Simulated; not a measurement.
# Si2Mo10B4, PBE: a self-consistent calculation at fixed positions

Program: an electronic-structure code (development build), plane waves with its own PAW datasets. The cell is disordered. It was generated, and needn't be a real material.

## Input

Lengths are in Å, energies in eV and positions fractional. Keys for the starting density, mixing and convergence are left out.

```yaml
crystal:
  lattice:
    - [6.432575, 1.961578, -0.524027]
    - [0.225539, 5.839488, -0.316156]
    - [-1.118439, 0.523479, 5.516896]
  atoms:
    - { symbol: Si, position: [0.385611, 0.467529, 0.255636] }
    - { symbol: Si, position: [0.412609, 0.334691, 0.605462] }
    - { symbol: Mo, position: [0.04713, 0.533159, 0.552708] }
    - { symbol: Mo, position: [0.898412, 0.732718, 0.894352] }
    - { symbol: Mo, position: [0.576021, 0.080968, 0.963967] }
    - { symbol: Mo, position: [0.946075, 0.934789, 0.284938] }
    - { symbol: Mo, position: [0.715369, 0.436779, 0.594178] }
    - { symbol: Mo, position: [0.33574, 0.752832, 0.531899] }
    - { symbol: Mo, position: [0.244335, 0.082255, 0.169443] }
    - { symbol: Mo, position: [0.609176, 0.960454, 0.502866] }
    - { symbol: Mo, position: [0.462178, 0.710959, 0.995793] }
    - { symbol: Mo, position: [0.825081, 0.361337, 0.059153] }
    - { symbol: B, position: [0.156953, 0.146602, 0.514221] }
    - { symbol: B, position: [0.6647, 0.234899, 0.293452] }
    - { symbol: B, position: [0.101639, 0.464974, 0.199971] }
    - { symbol: B, position: [0.311559, 0.42972, 0.911625] }
kpoints:
  mp_grid: { grid: [3, 4, 4], shift: [0.0, 0.0, 0.0] }
magnetization:
  spin_polarized: false
scf:
  occupations: { method: fermi_dirac }
  lower_state_search: "off"
hamiltonian:
  pseudopotentials: { kind: paw }
  xc: pbe
basis:
  ecutwfc: 420
```

## Result

- Free energy: -51439.3244 eV per cell, -3214.9578 eV per atom (its zero depends on the PAW datasets)
- Energy extrapolated to zero smearing: -51439.1438 eV per cell
- Valence electrons: 160
- k-points at the start of the run: 26
- Spin: not polarised

Electrons near each atom are the smooth valence density's integral over a sphere (radii in Å: Si 1.40, Mo 1.40, B 1.15). The spheres may overlap, only waves up to 11 Å⁻¹ are summed, and the values aren't ionic charges.

| Atom | Electrons |
|---|---|
| Si 1 | 5.32 |
| Si 2 | 5.23 |
| Mo 3 | 13.45 |
| Mo 4 | 13.15 |
| Mo 5 | 13.46 |
| Mo 6 | 13.36 |
| Mo 7 | 13.22 |
| Mo 8 | 13.60 |
| Mo 9 | 13.24 |
| Mo 10 | 13.21 |
| Mo 11 | 13.17 |
| Mo 12 | 13.30 |
| B 13 | 2.95 |
| B 14 | 3.70 |
| B 15 | 3.50 |
| B 16 | 3.26 |

Long-wave Fourier components of the smooth valence density, as its integral over the cell times exp(-iG·r), in electrons:

| h k l | d, Å | Re | Im |
|---|---|---|---|
| 1 0 0 | 6.141 | -5.70 | 10.8 |
| 0 1 0 | 5.482 | 1.71 | 10.6 |
| 0 0 1 | 5.451 | -0.21 | -7.00 |
| 1 1 0 | 5.059 | -4.75 | -2.74 |
| 1 0 -1 | 4.743 | 5.74 | 15.9 |
| 0 1 1 | 4.122 | -4.10 | -25.0 |
| 1 1 -1 | 3.920 | 2.61 | 4.67 |
| 0 1 -1 | 3.651 | 14.9 | 12.0 |
| 1 0 1 | 3.630 | -11.6 | -1.52 |
| 1 1 1 | 3.528 | -7.14 | -11.9 |
| 1 -1 0 | 3.524 | -20.1 | -3.97 |
| 1 -1 -1 | 3.326 | 6.52 | 5.49 |
| 2 1 0 | 3.196 | -13.6 | 9.14 |
| 2 0 0 | 3.070 | 3.63 | 6.29 |

This state isn't known to be the ground state.
